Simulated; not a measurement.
# Mn2P2Li2, a composed functional: a self-consistent calculation at fixed positions

Program: an electronic-structure code (development build), plane waves with its own PAW datasets. The cell is strained, with displaced atoms. It was generated, and needn't be a real material.

## Input

Lengths are in Å, energies in eV and positions fractional. Keys for the starting density, mixing and convergence are left out.

```yaml
crystal:
  lattice:
    - [4.241251, -0.010736, 0.143722]
    - [-0.010736, 4.008545, -0.00935]
    - [0.20715, -0.013476, 6.166399]
  atoms:
    - { symbol: Mn, position: [0.997789, 0.983224, 0.994858] }
    - { symbol: Mn, position: [0.495413, 0.537774, 0.019207] }
    - { symbol: P, position: [0.924857, 0.477394, 0.736118] }
    - { symbol: P, position: [0.49275, 0.988193, 0.206147] }
    - { symbol: Li, position: [0.983633, 0.949713, 0.479571] }
    - { symbol: Li, position: [0.518808, 0.521289, 0.513373] }
kpoints:
  mp_grid: { grid: [4, 5, 3], shift: [0.5, 0.0, 0.0] }
magnetization:
  spin_polarized: false
scf:
  occupations: { method: fermi_dirac }
  lower_state_search: "off"
hamiltonian:
  pseudopotentials: { kind: paw }
  xc: { exchange: r2scan, correlation: pbe }
basis:
  ecutwfc: 500
```

## Result

- Free energy: -9735.0181 eV per cell, -1622.5030 eV per atom (its zero depends on the PAW datasets)
- Energy extrapolated to zero smearing: -9734.9125 eV per cell
- Valence electrons: 46
- k-points at the start of the run: 30
- Spin: not polarised

Electrons near each atom are the smooth valence density's integral over a sphere (radii in Å: Mn 1.40, P 1.39, Li 1.40). The spheres may overlap, only waves up to 11 Å⁻¹ are summed, and the values aren't ionic charges.

| Atom | Electrons |
|---|---|
| Mn 1 | 14.25 |
| Mn 2 | 14.51 |
| P 3 | 4.52 |
| P 4 | 4.83 |
| Li 5 | 2.70 |
| Li 6 | 2.76 |

Long-wave Fourier components of the smooth valence density, as its integral over the cell times exp(-iG·r), in electrons:

| h k l | d, Å | Re | Im |
|---|---|---|---|
| 0 0 1 | 6.156 | 22.8 | -1.13 |
| 1 0 0 | 4.234 | -0.30 | 1.61 |
| 0 1 0 | 4.008 | 0.17 | 4.90 |
| 1 0 1 | 3.604 | -2.13 | 5.24 |
| 1 0 -1 | 3.384 | 0.44 | -6.18 |
| 0 1 -1 | 3.366 | 0.43 | 6.10 |
| 0 1 1 | 3.353 | 2.06 | -0.04 |
| 0 0 2 | 3.078 | 20.8 | -3.07 |
| 1 -1 0 | 2.918 | 20.2 | 0.87 |
| 1 1 0 | 2.904 | 20.4 | -1.85 |
| 1 -1 1 | 2.689 | 16.0 | 1.25 |
| 1 1 1 | 2.671 | 15.8 | -1.76 |
| 1 -1 -1 | 2.588 | 14.0 | 2.83 |
| 1 1 -1 | 2.583 | 14.6 | -0.38 |

This state isn't known to be the ground state.
